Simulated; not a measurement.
# P6Ir6Ba3, r2SCAN: a self-consistent calculation at fixed positions

Program: an electronic-structure code (development build), plane waves with its own PAW datasets. The cell is a slab in vacuum. It was generated, and needn't be a real material.

## Input

Lengths are in Å, energies in eV and positions fractional. Keys for the starting density, mixing and convergence are left out.

```yaml
crystal:
  lattice:
    - [4.139112, 0.0, 0.0]
    - [-0.110757, -3.950954, 0.0]
    - [0.0, 0.0, 35.23216515]
  atoms:
    - { symbol: P, position: [0.834592, 0.672536, 0.39063556] }
    - { symbol: P, position: [0.35397, 0.171374, 0.57600316] }
    - { symbol: P, position: [0.798399, 0.53304, 0.75874318] }
    - { symbol: P, position: [0.917727, 0.746388, 0.27989041] }
    - { symbol: P, position: [0.272867, 0.199301, 0.47052774] }
    - { symbol: P, position: [0.85602, 0.569837, 0.65769568] }
    - { symbol: Ir, position: [0.305773, 0.881422, 0.24125682] }
    - { symbol: Ir, position: [0.74281, 0.261864, 0.43314015] }
    - { symbol: Ir, position: [0.292198, 0.588501, 0.61455437] }
    - { symbol: Ir, position: [0.754305, 0.281729, 0.25605774] }
    - { symbol: Ir, position: [0.307416, 0.629357, 0.43968849] }
    - { symbol: Ir, position: [0.825248, 0.967454, 0.61149516] }
    - { symbol: Ba, position: [0.292256, 0.276626, 0.34387211] }
    - { symbol: Ba, position: [0.759456, 0.689562, 0.52878147] }
    - { symbol: Ba, position: [0.271219, 0.014953, 0.69682784] }
kpoints:
  mp_grid: { grid: [4, 5, 1], shift: [0.0, 0.0, 0.0] }
magnetization:
  spin_polarized: false
scf:
  occupations: { method: methfessel_paxton, width: 0.2113 }
  lower_state_search: "off"
hamiltonian:
  pseudopotentials: { kind: paw }
  xc: r2scan
efield:
  axis: 3
  dipole_correction: true
  amplitude: 0.17
basis:
  ecutwfc: 500
```

## Result

- Free energy: -94141.3547 eV per cell, -6276.0903 eV per atom (its zero depends on the PAW datasets)
- Energy extrapolated to zero smearing: -94141.3515 eV per cell
- Valence electrons: 162
- k-points at the start of the run: 11
- Spin: not polarised

Electrons near each atom are the smooth valence density's integral over a sphere (radii in Å: P 1.39, Ir 1.40, Ba 1.40). The spheres may overlap, only waves up to 11 Å⁻¹ are summed, and the values aren't ionic charges.

| Atom | Electrons |
|---|---|
| P 1 | 4.76 |
| P 2 | 5.02 |
| P 3 | 3.84 |
| P 4 | 5.45 |
| P 5 | 5.50 |
| P 6 | 4.88 |
| Ir 7 | 15.96 |
| Ir 8 | 16.33 |
| Ir 9 | 16.33 |
| Ir 10 | 16.20 |
| Ir 11 | 16.48 |
| Ir 12 | 16.22 |
| Ba 13 | 7.38 |
| Ba 14 | 7.41 |
| Ba 15 | 7.42 |

Long-wave Fourier components of the smooth valence density, as its integral over the cell times exp(-iG·r), in electrons:

| h k l | d, Å | Re | Im |
|---|---|---|---|
| 0 0 1 | 35.232 | -91.5 | -19.6 |
| 0 0 2 | 17.616 | -10.2 | -9.72 |
| 0 0 3 | 11.744 | 17.4 | 25.8 |
| 0 0 4 | 8.808 | 4.62 | 19.7 |
| 0 0 5 | 7.046 | 29.0 | -58.2 |
| 0 0 6 | 5.872 | -55.1 | 34.1 |
| 0 0 7 | 5.033 | 16.1 | -3.53 |
| 0 0 8 | 4.404 | 18.6 | 12.8 |
| 1 0 0 | 4.138 | -3.83 | -0.76 |
| 1 0 1 | 4.109 | 3.68 | 5.86 |
| 1 0 -1 | 4.109 | 1.60 | -6.30 |
| 1 0 2 | 4.028 | -5.92 | -2.27 |
| 1 0 -2 | 4.028 | 0.35 | 6.25 |
| 0 1 0 | 3.951 | -3.36 | 3.00 |

This state isn't known to be the ground state.
